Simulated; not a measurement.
# Pt2Ni4, LDA with spin-orbit coupling: a self-consistent calculation at fixed positions

Program: an electronic-structure code (development build), plane waves with its own PAW datasets. The cell is a known structure type with other elements put in, at an estimated volume. It was generated, and needn't be a real material.

## Input

Lengths are in Å, energies in eV and positions fractional. Keys for the starting density, mixing and convergence are left out.

```yaml
crystal:
  lattice:
    - [0.0, 4.26357, 0.0]
    - [0.0, -2.131785, 3.933908]
    - [3.706788, 2.131785, 0.0]
  atoms:
    - { symbol: Pt, position: [0.0, 0.0, 0.0] }
    - { symbol: Pt, position: [0.25, 0.5, 0.5] }
    - { symbol: Ni, position: [0.67, 0.0, 0.66], spin: 2, spin_axis: [0.20333, -0.74186, -0.63898] }
    - { symbol: Ni, position: [0.33, 0.0, 0.34], spin: 2, spin_axis: [0.20333, -0.74186, -0.63898] }
    - { symbol: Ni, position: [0.58, 0.5, 0.84], spin: 2, spin_axis: [0.20333, -0.74186, -0.63898] }
    - { symbol: Ni, position: [0.92, 0.5, 0.16], spin: 2, spin_axis: [0.20333, -0.74186, -0.63898] }
kpoints:
  mp_grid: { grid: [5, 5, 5], shift: [0.0, 0.5, 0.5] }
magnetization:
  noncollinear: true
  spin_orbit: true
scf:
  occupations: { method: fermi_dirac, width: 0.0798 }
hamiltonian:
  pseudopotentials: { kind: paw_fr }
  xc: lda
basis:
  ecutwfc: 420
```

## Result

- Free energy: -47649.6782 eV per cell, -7941.6130 eV per atom (its zero depends on the PAW datasets)
- Energy extrapolated to zero smearing: -47649.5680 eV per cell
- Valence electrons: 108
- k-points at the start of the run: 63
- Spin: spinor wavefunctions
- Total spin moment of the cell: about (0.0, 0.0, -1.2) μB

Electrons near each atom are the smooth valence density's integral over a sphere (radii in Å: Pt 1.40, Ni 1.38). The spheres may overlap, only waves up to 11 Å⁻¹ are summed, and the values aren't ionic charges. The spin moments are the program's own, under a smooth weight round each atom that overlaps its neighbours', so an atom can show some of a neighbour's spin and they needn't add up to the total.

| Atom | Electrons | Spin moment (x, y, z), μB |
|---|---|---|
| Pt 1 | 17.76 | 0.00, 0.00, -0.12 |
| Pt 2 | 17.76 | 0.00, 0.00, -0.12 |
| Ni 3 | 18.66 | 0.00, -0.01, -0.25 |
| Ni 4 | 18.66 | 0.00, 0.00, -0.25 |
| Ni 5 | 18.66 | 0.00, -0.01, -0.25 |
| Ni 6 | 18.66 | 0.00, 0.00, -0.25 |

Long-wave Fourier components of the smooth valence density, as its integral over the cell times exp(-iG·r), in electrons:

| h k l | d, Å | Re | Im |
|---|---|---|---|
| 1 0 0 | 3.345 | -1.92 | 1.92 |
| 1 0 1 | 3.345 | -1.92 | -1.92 |
| 1 -1 0 | 3.345 | -1.93 | -1.93 |
| 1 -1 1 | 3.345 | -1.93 | 1.93 |
| 0 1 1 | 2.698 | -8.21 | 0.00 |
| 0 1 -1 | 2.698 | -8.21 | 0.00 |
| 1 1 0 | 2.139 | -3.51 | -3.51 |
| 1 1 1 | 2.139 | -3.51 | 3.51 |
| 1 -2 0 | 2.139 | -3.51 | 3.51 |
| 1 -2 1 | 2.139 | -3.51 | -3.51 |
| 1 0 2 | 2.063 | 28.1 | -28.1 |
| 1 0 -1 | 2.063 | 28.1 | 28.1 |
| 1 -1 2 | 2.063 | 28.1 | 28.1 |
| 1 -1 -1 | 2.063 | 28.1 | -28.1 |

This state isn't known to be the ground state.
